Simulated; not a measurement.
# Te4Pb2Al2, PBE: a self-consistent calculation at fixed positions

Program: an electronic-structure code (development build), plane waves with its own PAW datasets. The cell is a known structure type with other elements put in, at an estimated volume. It was generated, and needn't be a real material.

## Input

Lengths are in Å, energies in eV and positions fractional. Keys for the starting density, mixing and convergence are left out.

```yaml
crystal:
  lattice:
    - [0.0, 6.256243, 0.0]
    - [6.256243, 0.0, 0.0]
    - [3.128121, 3.128121, -6.178772]
  atoms:
    - { symbol: Te, position: [0.375, 0.375, 0.75] }
    - { symbol: Te, position: [0.625, 0.125, 0.25] }
    - { symbol: Te, position: [0.875, 0.875, 0.75] }
    - { symbol: Te, position: [0.125, 0.625, 0.25] }
    - { symbol: Pb, position: [0.0, 0.0, 0.0] }
    - { symbol: Pb, position: [0.75, 0.25, 0.5] }
    - { symbol: Al, position: [0.5, 0.5, 0.0] }
    - { symbol: Al, position: [0.25, 0.75, 0.5] }
kpoints:
  mp_grid: { grid: [3, 3, 3], shift: [0.0, 0.0, 0.0] }
magnetization:
  spin_polarized: false
scf:
  occupations: { method: cold, width: 0.0363 }
  lower_state_search: "off"
hamiltonian:
  pseudopotentials: { kind: paw }
  xc: pbe
basis:
  ecutwfc: 420
```

## Result

- Free energy: -52802.9661 eV per cell, -6600.3708 eV per atom (its zero depends on the PAW datasets)
- Energy extrapolated to zero smearing: -52802.9669 eV per cell
- Valence electrons: 98
- k-points at the start of the run: 6
- Spin: not polarised

Electrons near each atom are the smooth valence density's integral over a sphere (radii in Å: Te 1.40, Pb 1.40, Al 1.40). The spheres may overlap, only waves up to 11 Å⁻¹ are summed, and the values aren't ionic charges.

| Atom | Electrons |
|---|---|
| Te 1 | 14.31 |
| Te 2 | 14.31 |
| Te 3 | 14.31 |
| Te 4 | 14.31 |
| Pb 5 | 12.35 |
| Pb 6 | 12.35 |
| Al 7 | 2.00 |
| Al 8 | 2.00 |

Long-wave Fourier components of the smooth valence density, as its integral over the cell times exp(-iG·r), in electrons:

| h k l | d, Å | Re | Im |
|---|---|---|---|
| 0 1 0 | 5.582 | 9.50 | -9.50 |
| 0 1 1 | 5.582 | 9.50 | 9.50 |
| 1 0 0 | 5.582 | 9.50 | 9.50 |
| 1 0 1 | 5.582 | 9.50 | -9.50 |
| 1 1 0 | 3.597 | 19.3 | 43.3 |
| 1 1 2 | 3.597 | 19.3 | -43.3 |
| 1 -1 1 | 3.597 | 19.3 | 43.3 |
| 1 -1 -1 | 3.597 | 19.3 | -43.3 |
| 0 1 -1 | 3.440 | 7.79 | 7.79 |
| 1 0 -1 | 3.440 | 7.79 | -7.79 |
| 0 1 2 | 3.440 | 7.79 | -7.79 |
| 1 0 2 | 3.440 | 7.79 | 7.79 |
| 0 2 1 | 3.128 | -22.2 | 0.00 |
| 2 0 1 | 3.128 | -22.2 | 0.00 |

This state isn't known to be the ground state.
